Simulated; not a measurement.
# Ba2Zn2P2F2, r2SCAN: a self-consistent calculation at fixed positions

Program: an electronic-structure code (development build), plane waves with its own PAW datasets. The cell is strained, with displaced atoms. It was generated, and needn't be a real material.

## Input

Lengths are in Å, energies in eV and positions fractional. Keys for the starting density, mixing and convergence are left out.

```yaml
crystal:
  lattice:
    - [4.273638, 0.053252, 0.073296]
    - [0.053252, 4.086911, -0.069054]
    - [0.166778, -0.157126, 9.60284]
  atoms:
    - { symbol: Ba, position: [0.228683, 0.25058, 0.333278] }
    - { symbol: Ba, position: [0.73133, 0.739369, 0.671026] }
    - { symbol: Zn, position: [0.230007, 0.753877, 0.004295] }
    - { symbol: Zn, position: [0.738109, 0.246811, 0.998422] }
    - { symbol: P, position: [0.742793, 0.775752, 0.145786] }
    - { symbol: P, position: [0.262992, 0.23873, 0.848202] }
    - { symbol: F, position: [0.246354, 0.751644, 0.501272] }
    - { symbol: F, position: [0.751776, 0.236645, 0.505003] }
kpoints:
  mp_grid: { grid: [4, 5, 2], shift: [0.0, 0.5, 0.0] }
magnetization:
  spin_polarized: false
scf:
  occupations: { method: fermi_dirac }
  lower_state_search: "off"
hamiltonian:
  pseudopotentials: { kind: paw }
  xc: r2scan
basis:
  ecutwfc: 500
```

## Result

- Free energy: -21728.9455 eV per cell, -2716.1182 eV per atom (its zero depends on the PAW datasets)
- Energy extrapolated to zero smearing: -21728.9450 eV per cell
- Valence electrons: 68
- k-points at the start of the run: 22
- Spin: not polarised

Electrons near each atom are the smooth valence density's integral over a sphere (radii in Å: Ba 1.40, Zn 1.40, P 1.39, F 0.96). The spheres may overlap, only waves up to 11 Å⁻¹ are summed, and the values aren't ionic charges.

| Atom | Electrons |
|---|---|
| Ba 1 | 7.35 |
| Ba 2 | 7.36 |
| Zn 3 | 11.26 |
| Zn 4 | 11.27 |
| P 5 | 4.58 |
| P 6 | 4.55 |
| F 7 | 6.74 |
| F 8 | 6.74 |

Long-wave Fourier components of the smooth valence density, as its integral over the cell times exp(-iG·r), in electrons:

| h k l | d, Å | Re | Im |
|---|---|---|---|
| 0 0 1 | 9.594 | 6.10 | 0.31 |
| 0 0 2 | 4.797 | 24.7 | -0.77 |
| 1 0 0 | 4.271 | 0.38 | 0.08 |
| 0 1 0 | 4.084 | 1.38 | -0.02 |
| 1 0 1 | 3.954 | -4.63 | -1.00 |
| 1 0 -1 | 3.852 | 4.51 | 1.47 |
| 0 1 -1 | 3.805 | 3.97 | 0.62 |
| 0 1 1 | 3.713 | -3.11 | -0.30 |
| 1 0 2 | 3.247 | 11.1 | 0.68 |
| 0 0 3 | 3.198 | 9.63 | -0.29 |
| 0 1 -2 | 3.163 | -9.70 | 0.02 |
| 1 0 -2 | 3.135 | -9.02 | -0.62 |
| 0 1 2 | 3.059 | 10.9 | -0.03 |
| 1 1 0 | 2.991 | 17.4 | 1.32 |

This state isn't known to be the ground state.
